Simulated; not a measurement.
# F12V2Hf2, PBE: a self-consistent calculation at fixed positions

Program: an electronic-structure code (development build), plane waves with its own PAW datasets. The cell is a slab in vacuum. It was generated, and needn't be a real material.

## Input

Lengths are in Å, energies in eV and positions fractional. Keys for the starting density, mixing and convergence are left out.

```yaml
crystal:
  lattice:
    - [5.90549, 0.0, 0.0]
    - [-2.999375, -5.006152, 0.0]
    - [0.0, 0.0, 21.081581]
  atoms:
    - { symbol: F, position: [0.937489, 0.544397, 0.198003] }
    - { symbol: F, position: [0.602782, 0.872875, 0.42455] }
    - { symbol: F, position: [0.620683, 0.884799, 0.080363] }
    - { symbol: F, position: [0.289211, 0.213211, 0.309752] }
    - { symbol: F, position: [0.12498, 0.378989, 0.088476] }
    - { symbol: F, position: [0.748647, 0.660635, 0.310472] }
    - { symbol: F, position: [0.442514, 0.038596, 0.187862] }
    - { symbol: F, position: [0.125447, 0.364724, 0.422505] }
    - { symbol: F, position: [0.92782, 0.031023, 0.197832] }
    - { symbol: F, position: [0.582225, 0.342545, 0.425576] }
    - { symbol: F, position: [0.610324, 0.370508, 0.083783] }
    - { symbol: F, position: [0.314678, 0.732253, 0.312206] }
    - { symbol: V, position: [0.477359, 0.560121, 0.029065] }
    - { symbol: V, position: [0.091328, 0.859302, 0.25777] }
    - { symbol: Hf, position: [0.802011, 0.209608, 0.138329] }
    - { symbol: Hf, position: [0.449693, 0.524132, 0.362299] }
kpoints:
  mp_grid: { grid: [4, 4, 1], shift: [0.5, 0.5, 0.0] }
magnetization:
  spin_polarized: false
scf:
  occupations: { method: fermi_dirac }
  lower_state_search: "off"
hamiltonian:
  pseudopotentials: { kind: paw }
  xc: pbe
basis:
  ecutwfc: 420
```

## Result

- Free energy: -46976.0800 eV per cell, -2936.0050 eV per atom (its zero depends on the PAW datasets)
- Energy extrapolated to zero smearing: -46975.6192 eV per cell
- Valence electrons: 162
- k-points at the start of the run: 8
- Spin: not polarised

Electrons near each atom are the smooth valence density's integral over a sphere (radii in Å: F 0.96, V 1.40, Hf 1.40). The spheres may overlap, only waves up to 11 Å⁻¹ are summed, and the values aren't ionic charges.

| Atom | Electrons |
|---|---|
| F 1 | 6.73 |
| F 2 | 6.57 |
| F 3 | 6.76 |
| F 4 | 6.79 |
| F 5 | 6.76 |
| F 6 | 6.81 |
| F 7 | 6.70 |
| F 8 | 6.62 |
| F 9 | 6.74 |
| F 10 | 6.61 |
| F 11 | 6.72 |
| F 12 | 6.71 |
| V 13 | 11.96 |
| V 14 | 11.89 |
| Hf 15 | 24.25 |
| Hf 16 | 24.50 |

Long-wave Fourier components of the smooth valence density, as its integral over the cell times exp(-iG·r), in electrons:

| h k l | d, Å | Re | Im |
|---|---|---|---|
| 0 0 1 | 21.082 | 10.2 | -113 |
| 0 0 2 | 10.541 | -17.1 | -3.18 |
| 0 0 3 | 7.027 | 8.89 | -40.8 |
| 0 0 4 | 5.270 | -35.4 | -7.32 |
| 1 -1 0 | 5.107 | 11.7 | 22.5 |
| 1 0 0 | 5.066 | -25.3 | 10.4 |
| 0 1 0 | 5.006 | -23.1 | -11.7 |
| 1 -1 1 | 4.964 | -12.5 | 2.63 |
| 1 -1 -1 | 4.964 | -26.2 | 10.5 |
| 1 0 1 | 4.926 | 16.1 | 27.6 |
| 1 0 -1 | 4.926 | 6.14 | 13.6 |
| 0 1 1 | 4.871 | 4.32 | -6.04 |
| 0 1 -1 | 4.871 | 15.7 | -21.4 |
| 1 -1 2 | 4.596 | 11.0 | 63.3 |

This state isn't known to be the ground state.
